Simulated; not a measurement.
# Bi2Pb2Te2S3In, r2SCAN: a self-consistent calculation at fixed positions

Program: an electronic-structure code (development build), plane waves with its own PAW datasets. The cell is a crystal's, with a point defect. It was generated, and needn't be a real material.

## Input

Lengths are in Å, energies in eV and positions fractional. Keys for the starting density, mixing and convergence are left out.

```yaml
crystal:
  lattice:
    - [2.164664, 3.750163, 0.019976]
    - [-2.255563, 3.802643, 0.039092]
    - [-0.076068, 0.135704, 17.47864]
  atoms:
    - { symbol: Bi, position: [0.048308, 0.973354, 0.197632] }
    - { symbol: Bi, position: [0.052079, 0.961423, 0.811586] }
    - { symbol: Pb, position: [0.341171, 0.332739, 0.595191] }
    - { symbol: Pb, position: [0.676766, 0.682036, 0.407512] }
    - { symbol: Te, position: [0.338344, 0.326121, 0.917948] }
    - { symbol: Te, position: [0.66963, 0.648779, 0.087631] }
    - { symbol: S, position: [0.365452, 0.336331, 0.291849] }
    - { symbol: S, position: [0.676565, 0.677332, 0.699366] }
    - { symbol: S, position: [0.989065, 0.006128, 0.49512] }
    - { symbol: In, position: [0.014528, 0.026981, 0.974398] }
kpoints:
  mp_grid: { grid: [5, 5, 1], shift: [0.5, 0.0, 0.5] }
magnetization:
  spin_polarized: false
scf:
  occupations: { method: fermi_dirac }
  lower_state_search: "off"
hamiltonian:
  pseudopotentials: { kind: paw }
  xc: r2scan
basis:
  ecutwfc: 500
```

## Result

- Free energy: -70983.5127 eV per cell, -7098.3513 eV per atom (its zero depends on the PAW datasets)
- Energy extrapolated to zero smearing: -70983.4324 eV per cell
- Valence electrons: 121
- k-points at the start of the run: 13
- Spin: not polarised

Electrons near each atom are the smooth valence density's integral over a sphere (radii in Å: Bi 1.40, Pb 1.40, Te 1.40, S 1.32, In 1.40). The spheres may overlap, only waves up to 11 Å⁻¹ are summed, and the values aren't ionic charges.

| Atom | Electrons |
|---|---|
| Bi 1 | 12.59 |
| Bi 2 | 12.69 |
| Pb 3 | 11.78 |
| Pb 4 | 11.79 |
| Te 5 | 14.31 |
| Te 6 | 14.10 |
| S 7 | 5.15 |
| S 8 | 5.12 |
| S 9 | 5.23 |
| In 10 | 11.71 |

Long-wave Fourier components of the smooth valence density, as its integral over the cell times exp(-iG·r), in electrons:

| h k l | d, Å | Re | Im |
|---|---|---|---|
| 0 0 1 | 17.477 | 17.9 | 1.19 |
| 0 0 2 | 8.738 | 11.1 | 4.10 |
| 0 0 3 | 5.825 | -5.38 | 6.96 |
| 0 0 4 | 4.369 | -8.99 | 7.70 |
| 0 1 0 | 3.854 | 8.00 | 1.92 |
| 0 1 1 | 3.776 | 21.5 | 0.27 |
| 1 1 0 | 3.775 | 7.95 | -3.27 |
| 1 0 0 | 3.775 | 6.68 | -5.18 |
| 0 1 -1 | 3.752 | -2.60 | -3.28 |
| 1 1 1 | 3.702 | -0.60 | -3.60 |
| 1 0 1 | 3.690 | 23.2 | -2.56 |
| 1 0 -1 | 3.689 | -2.68 | -5.05 |
| 1 1 -1 | 3.678 | 24.0 | -4.66 |
| 0 1 2 | 3.546 | -3.00 | 0.98 |

This state isn't known to be the ground state.
